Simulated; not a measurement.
# Ta2S4, r2SCAN: a self-consistent calculation at fixed positions

Program: an electronic-structure code (development build), plane waves with its own PAW datasets. The cell matches entry 9007815 of the Crystallography Open Database, at 1.021 times its volume per atom.

## Input

Lengths are in Å, energies in eV and positions fractional. Keys for the starting density, mixing and convergence are left out.

```yaml
crystal:
  lattice:
    - [3.337328, 0.0, 0.0]
    - [-1.668664, 2.890213, 0.0]
    - [0.0, 0.0, 12.182154]
  atoms:
    - { symbol: Ta, position: [0.0, 0.0, 0.25] }
    - { symbol: Ta, position: [0.0, 0.0, 0.75] }
    - { symbol: S, position: [0.33333, 0.66667, 0.1212] }
    - { symbol: S, position: [0.66666, 0.33333, 0.6212] }
    - { symbol: S, position: [0.33333, 0.66667, 0.3788] }
    - { symbol: S, position: [0.66667, 0.33334, 0.8788] }
kpoints:
  mp_grid: { grid: [6, 6, 2], shift: [0.0, 0.0, 0.5] }
magnetization:
  spin_polarized: false
scf:
  occupations: { method: gaussian, width: 0.1908 }
  lower_state_search: "off"
hamiltonian:
  pseudopotentials: { kind: paw }
  xc: r2scan
basis:
  ecutwfc: 500
```

## Result

- Free energy: -23519.0676 eV per cell, -3919.8446 eV per atom (its zero depends on the PAW datasets)
- Energy extrapolated to zero smearing: -23519.0164 eV per cell
- Valence electrons: 50
- k-points at the start of the run: 7
- Spin: not polarised

Electrons near each atom are the smooth valence density's integral over a sphere (radii in Å: Ta 1.40, S 1.32). The spheres may overlap, only waves up to 11 Å⁻¹ are summed, and the values aren't ionic charges.

| Atom | Electrons |
|---|---|
| Ta 1 | 11.27 |
| Ta 2 | 11.27 |
| S 3 | 5.47 |
| S 4 | 5.47 |
| S 5 | 5.47 |
| S 6 | 5.47 |

Long-wave Fourier components of the smooth valence density, as its integral over the cell times exp(-iG·r), in electrons:

| h k l | d, Å | Re | Im |
|---|---|---|---|
| 0 0 2 | 6.091 | -20.4 | 0.00 |
| 0 0 4 | 3.046 | 2.58 | 0.00 |
| 0 1 0 | 2.890 | 7.54 | 0.00 |
| 1 0 0 | 2.890 | 7.54 | 0.00 |
| 1 -1 0 | 2.890 | 7.54 | 0.00 |
| 0 1 1 | 2.812 | 5.65 | 0.00 |
| 0 1 -1 | 2.812 | -5.65 | 0.00 |
| 1 0 1 | 2.812 | -5.65 | 0.00 |
| 1 0 -1 | 2.812 | 5.65 | 0.00 |
| 1 -1 1 | 2.812 | 5.65 | 0.00 |
| 1 -1 -1 | 2.812 | -5.65 | 0.00 |
| 0 1 2 | 2.611 | -11.0 | 0.00 |
| 0 1 -2 | 2.611 | -11.0 | 0.00 |
| 1 0 2 | 2.611 | -11.0 | 0.00 |

This state isn't known to be the ground state.
